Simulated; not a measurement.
# Lu2I2Br2Rb2O2Fe, PBE: a self-consistent calculation at fixed positions

Program: an electronic-structure code (development build), plane waves with its own PAW datasets. The cell is a stack of two films. It was generated, and needn't be a real material.

## Input

Lengths are in Å, energies in eV and positions fractional. Keys for the starting density, mixing and convergence are left out.

```yaml
crystal:
  lattice:
    - [4.416594, -0.046645, -4.9e-05]
    - [-0.046645, 4.261573, -0.058024]
    - [-0.000201, -0.239273, 17.614088]
  atoms:
    - { symbol: Lu, position: [0.947133, 0.985893, 0.224767] }
    - { symbol: Lu, position: [0.457208, 0.527572, 0.367836] }
    - { symbol: I, position: [0.426523, 0.515647, 0.10978] }
    - { symbol: I, position: [0.974457, 0.0302, 0.480439] }
    - { symbol: Br, position: [0.961699, 0.518611, 0.289035] }
    - { symbol: Br, position: [0.458222, 0.054296, 0.287283] }
    - { symbol: Rb, position: [0.57516, 0.535088, 0.779553] }
    - { symbol: Rb, position: [0.046001, 0.036635, 0.925631] }
    - { symbol: O, position: [0.58194, 0.565537, 0.947531] }
    - { symbol: O, position: [0.100893, 0.069068, 0.764397] }
    - { symbol: Fe, position: [0.105032, 0.053282, 0.669632] }
kpoints:
  mp_grid: { grid: [4, 4, 1], shift: [0.0, 0.5, 0.0] }
magnetization:
  spin_polarized: false
scf:
  occupations: { method: fermi_dirac }
  lower_state_search: "off"
hamiltonian:
  pseudopotentials: { kind: paw }
  xc: pbe
basis:
  ecutwfc: 420
```

## Result

- Free energy: -62203.2499 eV per cell, -5654.8409 eV per atom (its zero depends on the PAW datasets)
- Energy extrapolated to zero smearing: -62202.8991 eV per cell
- Valence electrons: 144
- k-points at the start of the run: 8
- Spin: not polarised

Electrons near each atom are the smooth valence density's integral over a sphere (radii in Å: Lu 1.40, I 1.40, Br 1.40, Rb 1.40, O 0.95, Fe 1.40). The spheres may overlap, only waves up to 11 Å⁻¹ are summed, and the values aren't ionic charges.

| Atom | Electrons |
|---|---|
| Lu 1 | 23.40 |
| Lu 2 | 23.13 |
| I 3 | 14.99 |
| I 4 | 15.03 |
| Br 5 | 6.70 |
| Br 6 | 6.65 |
| Rb 7 | 7.47 |
| Rb 8 | 7.46 |
| O 9 | 5.36 |
| O 10 | 5.61 |
| Fe 11 | 15.84 |

Long-wave Fourier components of the smooth valence density, as its integral over the cell times exp(-iG·r), in electrons:

| h k l | d, Å | Re | Im |
|---|---|---|---|
| 0 0 1 | 17.609 | -11.6 | -34.1 |
| 0 0 2 | 8.805 | -29.2 | 11.3 |
| 0 0 3 | 5.870 | 7.88 | -3.81 |
| 1 0 0 | 4.416 | 11.3 | -10.2 |
| 0 0 4 | 4.402 | 4.37 | 19.5 |
| 1 0 -1 | 4.284 | -17.0 | -7.24 |
| 1 0 1 | 4.283 | -4.02 | 13.9 |
| 0 1 0 | 4.260 | 12.1 | -1.30 |
| 0 1 -1 | 4.166 | -20.4 | -8.10 |
| 0 1 1 | 4.115 | -3.27 | 17.0 |
| 1 0 -2 | 3.948 | -5.48 | 20.1 |
| 1 0 2 | 3.946 | -17.5 | -17.4 |
| 0 1 -2 | 3.876 | -9.33 | 21.3 |
| 0 1 2 | 3.794 | -18.3 | -19.2 |

This state isn't known to be the ground state.
